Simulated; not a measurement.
# CaCo3B, r2SCAN +U: a self-consistent calculation at fixed positions

Program: an electronic-structure code (development build), plane waves with its own PAW datasets. The cell is a known structure type with other elements put in, then strained and with its atoms displaced. It was generated, and needn't be a real material.

## Input

Lengths are in Å, energies in eV and positions fractional. Keys for the starting density, mixing and convergence are left out.

```yaml
crystal:
  lattice:
    - [3.994951, -0.004705, 0.029854]
    - [-0.004705, 3.918677, 0.023292]
    - [0.029854, 0.023292, 3.929253]
  atoms:
    - { symbol: Ca, position: [0.000848, 0.002237, 0.011992] }
    - { symbol: Co, position: [0.983288, 0.498446, 0.501068] }
    - { symbol: Co, position: [0.503624, 0.001429, 0.498973] }
    - { symbol: Co, position: [0.499864, 0.498149, 0.006698] }
    - { symbol: B, position: [0.508369, 0.497076, 0.498198] }
kpoints:
  mp_grid: { grid: [5, 5, 5], shift: [0.0, 0.0, 0.0] }
magnetization:
  spin_polarized: false
scf:
  occupations: { method: fermi_dirac, width: 0.0124 }
  lower_state_search: "off"
hamiltonian:
  pseudopotentials: { kind: paw }
  xc: r2scan
  hubbard:
    projectors: all-electron-ortho-atomic
    sites: [{ species: Co, l: d, u: 7.74, j: 0.53 }]
basis:
  ecutwfc: 500
```

## Result

- Free energy: -17357.1424 eV per cell, -3471.4285 eV per atom (its zero depends on the PAW datasets)
- Energy extrapolated to zero smearing: -17357.1421 eV per cell
- Valence electrons: 64
- k-points at the start of the run: 63
- Spin: not polarised

Electrons near each atom are the smooth valence density's integral over a sphere (radii in Å: Ca 1.40, Co 1.39, B 1.15). The spheres may overlap, only waves up to 11 Å⁻¹ are summed, and the values aren't ionic charges.

| Atom | Electrons |
|---|---|
| Ca 1 | 8.70 |
| Co 2 | 16.95 |
| Co 3 | 16.98 |
| Co 4 | 17.08 |
| B 5 | 3.41 |

Eigenvalues of the Hubbard occupation matrices (for one spin):

- Co 2 3d: 0.34 0.84 0.92 0.96 0.97
- Co 3 3d: 0.32 0.84 0.92 0.96 0.97
- Co 4 3d: 0.64 0.65 0.91 0.94 0.97

Long-wave Fourier components of the smooth valence density, as its integral over the cell times exp(-iG·r), in electrons:

| h k l | d, Å | Re | Im |
|---|---|---|---|
| 1 0 0 | 3.995 | -9.37 | 1.90 |
| 0 0 1 | 3.929 | -9.19 | -1.15 |
| 0 1 0 | 3.918 | -9.26 | -0.57 |
| 1 0 1 | 2.822 | -5.67 | -1.39 |
| 1 -1 0 | 2.801 | -5.64 | -1.20 |
| 1 1 0 | 2.794 | -5.55 | -1.02 |
| 0 1 1 | 2.791 | -5.71 | 0.02 |
| 1 0 -1 | 2.780 | -5.78 | -1.98 |
| 0 1 -1 | 2.758 | -5.82 | 0.05 |
| 1 1 1 | 2.298 | 35.7 | 0.19 |
| 1 -1 1 | 2.283 | 35.6 | 0.08 |
| 1 -1 -1 | 2.278 | 35.5 | 1.66 |
| 1 1 -1 | 2.257 | 35.0 | 1.75 |
| 2 0 0 | 1.997 | 32.6 | 1.53 |

This state isn't known to be the ground state.
